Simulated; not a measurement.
# ScO2Cu, HSE06: a self-consistent calculation at fixed positions

Program: an electronic-structure code (development build), plane waves with its own PAW datasets. The cell is strained, with displaced atoms. It was generated, and needn't be a real material.

## Input

Lengths are in Å, energies in eV and positions fractional. Keys for the starting density, mixing and convergence are left out.

```yaml
crystal:
  lattice:
    - [1.616547, 2.767154, 0.029325]
    - [-1.668816, 2.797331, -0.031135]
    - [-1.544287, 0.940648, 5.678371]
  atoms:
    - { symbol: Sc, position: [0.431324, 0.998064, 0.497286] }
    - { symbol: O, position: [0.144241, 0.785877, 0.333429] }
    - { symbol: O, position: [0.972296, 0.170779, 0.721626] }
    - { symbol: Cu, position: [0.956212, 0.905938, 0.043466] }
kpoints:
  mp_grid: { grid: [3, 3, 1], shift: [0, 0, 0] }
magnetization:
  spin_polarized: false
scf:
  occupations: { method: fermi_dirac }
hamiltonian:
  pseudopotentials: { kind: paw }
  xc: hse06
basis:
  ecutwfc: 420
```

## Result

The hybrid ran on the mesh above. Its free energy and density were then corrected to a 6×7×3 mesh, by adding the change that a PBE run showed between the two meshes.

- Free energy: -9898.2292 eV per cell, -2474.5573 eV per atom (its zero depends on the PAW datasets)
- Valence electrons: 42
- k-points at the start of the run: 5
- Spin: not polarised

Electrons near each atom are the smooth valence density's integral over a sphere (radii in Å: Sc 1.40, O 0.95, Cu 1.40). The spheres may overlap, only waves up to 11 Å⁻¹ are summed, and the values aren't ionic charges.

| Atom | Electrons |
|---|---|
| Sc 1 | 10.27 |
| O 2 | 5.92 |
| O 3 | 5.72 |
| Cu 4 | 19.19 |

Long-wave Fourier components of the smooth valence density, as its integral over the cell times exp(-iG·r), in electrons:

| h k l | d, Å | Re | Im |
|---|---|---|---|
| 0 0 1 | 5.706 | 3.99 | -4.10 |
| 0 0 2 | 2.853 | 11.9 | -5.00 |
| 0 1 1 | 2.797 | 14.0 | 3.97 |
| 1 0 0 | 2.782 | 15.1 | -1.35 |
| 1 1 0 | 2.746 | 10.3 | 6.61 |
| 0 1 0 | 2.731 | 20.4 | 8.25 |
| 1 1 1 | 2.646 | 18.7 | 9.10 |
| 1 0 -1 | 2.641 | 18.3 | 9.11 |
| 1 0 1 | 2.381 | 12.5 | 5.24 |
| 0 1 2 | 2.338 | 11.4 | 2.11 |
| 1 1 -1 | 2.333 | 3.56 | 14.1 |
| 0 1 -1 | 2.226 | -3.41 | 7.36 |
| 1 1 2 | 2.159 | 1.92 | 5.45 |
| 1 0 -2 | 2.137 | -2.48 | 7.33 |

This state isn't known to be the ground state.
